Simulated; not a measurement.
# NbO6Ba2Tb, PBE: a self-consistent calculation at fixed positions

Program: an electronic-structure code (development build), plane waves with its own PAW datasets. The cell is strained, with displaced atoms. It was generated, and needn't be a real material.

## Input

Lengths are in Å, energies in eV and positions fractional. Keys for the starting density, mixing and convergence are left out.

```yaml
crystal:
  lattice:
    - [-0.007831, 6.156353, -0.010968]
    - [6.15907, -0.007831, -0.01626]
    - [3.087142, 3.082034, -4.38575]
  atoms:
    - { symbol: Nb, position: [0.500113, 0.502722, 0.001794] }
    - { symbol: O, position: [0.271171, 0.22221, 0.010739] }
    - { symbol: O, position: [0.241722, 0.717571, 0.971959] }
    - { symbol: O, position: [0.709314, 0.740006, 0.015677] }
    - { symbol: O, position: [0.76694, 0.289461, 0.012159] }
    - { symbol: Ba, position: [0.735773, 0.255508, 0.516198] }
    - { symbol: Ba, position: [0.227434, 0.770317, 0.507805] }
    - { symbol: O, position: [0.302175, 0.282322, 0.435912] }
    - { symbol: O, position: [0.738545, 0.719784, 0.532192] }
    - { symbol: Tb, position: [0.001025, 0.003711, 0.986968] }
kpoints:
  mp_grid: { grid: [4, 4, 4], shift: [0.0, 0.0, 0.5] }
magnetization:
  spin_polarized: false
scf:
  occupations: { method: fermi_dirac }
  lower_state_search: "off"
hamiltonian:
  pseudopotentials: { kind: paw }
  xc: pbe
basis:
  ecutwfc: 420
```

## Result

- Free energy: -29808.9771 eV per cell, -2980.8977 eV per atom (its zero depends on the PAW datasets)
- Energy extrapolated to zero smearing: -29808.5326 eV per cell
- Valence electrons: 88
- k-points at the start of the run: 32
- Spin: not polarised

Electrons near each atom are the smooth valence density's integral over a sphere (radii in Å: Nb 1.40, O 0.95, Ba 1.40, Tb 1.40). The spheres may overlap, only waves up to 11 Å⁻¹ are summed, and the values aren't ionic charges.

| Atom | Electrons |
|---|---|
| Nb 1 | 11.70 |
| O 2 | 5.63 |
| O 3 | 5.64 |
| O 4 | 5.67 |
| O 5 | 5.63 |
| Ba 6 | 7.33 |
| Ba 7 | 7.34 |
| O 8 | 5.71 |
| O 9 | 5.64 |
| Tb 10 | 16.94 |

Long-wave Fourier components of the smooth valence density, as its integral over the cell times exp(-iG·r), in electrons:

| h k l | d, Å | Re | Im |
|---|---|---|---|
| 0 1 1 | 5.048 | 1.10 | 0.93 |
| 1 0 1 | 5.042 | 4.06 | 1.32 |
| 1 0 0 | 5.025 | 2.50 | 0.08 |
| 0 1 0 | 5.023 | 2.16 | -0.08 |
| 0 0 1 | 4.372 | 23.3 | 0.56 |
| 1 -1 0 | 4.360 | 22.7 | -3.71 |
| 1 1 1 | 4.349 | 21.9 | -0.45 |
| 1 1 2 | 3.093 | 15.3 | 0.13 |
| 1 -1 -1 | 3.089 | 17.0 | 4.04 |
| 1 -1 1 | 3.085 | 16.5 | 0.59 |
| 0 2 1 | 3.079 | 17.9 | -2.25 |
| 2 0 1 | 3.078 | 17.3 | 0.11 |
| 1 1 0 | 3.074 | 17.1 | -1.17 |
| 0 1 2 | 2.640 | 4.83 | 2.05 |

This state isn't known to be the ground state.
